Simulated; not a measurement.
# CH4, PBE: a self-consistent calculation at fixed positions

Program: an electronic-structure code (development build), plane waves with its own PAW datasets. The system is an isolated atom, molecule or cluster in a periodic box.

## Input

Lengths are in Å, energies in eV and positions fractional. Keys for the starting density, mixing and convergence are left out.

```yaml
crystal:
  lattice:
    - [9.791955, 0.0, 0.0]
    - [0.0, 9.700047, 0.0]
    - [0.0, 0.0, 9.620562]
  atoms:
    - { symbol: C, position: [0.489374497, 0.483975345, 0.501709035] }
    - { symbol: H, position: [0.477256076, 0.414869543, 0.581702813] }
    - { symbol: H, position: [0.589024468, 0.476872427, 0.463726817] }
    - { symbol: H, position: [0.470330997, 0.585130457, 0.540461236] }
    - { symbol: H, position: [0.410975532, 0.464420151, 0.418297187] }
kpoints:
  mp_grid: { grid: [1, 1, 1], shift: [0.0, 0.0, 0.0] }
magnetization:
  spin_polarized: false
scf:
  occupations: { method: gaussian, width: 0.1823 }
  lower_state_search: "off"
hamiltonian:
  pseudopotentials: { kind: paw }
  xc: pbe
basis:
  ecutwfc: 420
```

## Result

- Free energy: -315.5389 eV per cell, -63.1078 eV per atom (its zero depends on the PAW datasets)
- Energy extrapolated to zero smearing: -315.5389 eV per cell
- Valence electrons: 8
- k-points at the start of the run: 1
- Spin: not polarised

Electrons near each atom are the smooth valence density's integral over a sphere (radii in Å: C 1.06, H 0.66). The spheres may overlap, only waves up to 11 Å⁻¹ are summed, and the values aren't ionic charges.

| Atom | Electrons |
|---|---|
| C 1 | 4.71 |
| H 2 | 0.95 |
| H 3 | 0.93 |
| H 4 | 0.90 |
| H 5 | 0.83 |

Long-wave Fourier components of the smooth valence density, as its integral over the cell times exp(-iG·r), in electrons:

| h k l | d, Å | Re | Im |
|---|---|---|---|
| 1 0 0 | 9.792 | -7.33 | -0.57 |
| 0 1 0 | 9.700 | -7.32 | -0.73 |
| 0 0 1 | 9.621 | -7.34 | 0.06 |
| 1 1 0 | 6.891 | 6.67 | 1.15 |
| 1 -1 0 | 6.891 | 6.76 | -0.16 |
| 1 0 1 | 6.863 | 6.72 | 0.34 |
| 1 0 -1 | 6.863 | 6.76 | 0.61 |
| 0 1 1 | 6.831 | 6.72 | 0.64 |
| 0 1 -1 | 6.831 | 6.75 | 0.62 |
| 1 1 1 | 5.602 | -6.13 | -0.89 |
| 1 1 -1 | 5.602 | -6.17 | -1.06 |
| 1 -1 1 | 5.602 | -6.18 | 0.19 |
| 1 -1 -1 | 5.602 | -6.23 | 0.11 |
| 2 0 0 | 4.896 | 5.65 | 0.97 |

This state isn't known to be the ground state.
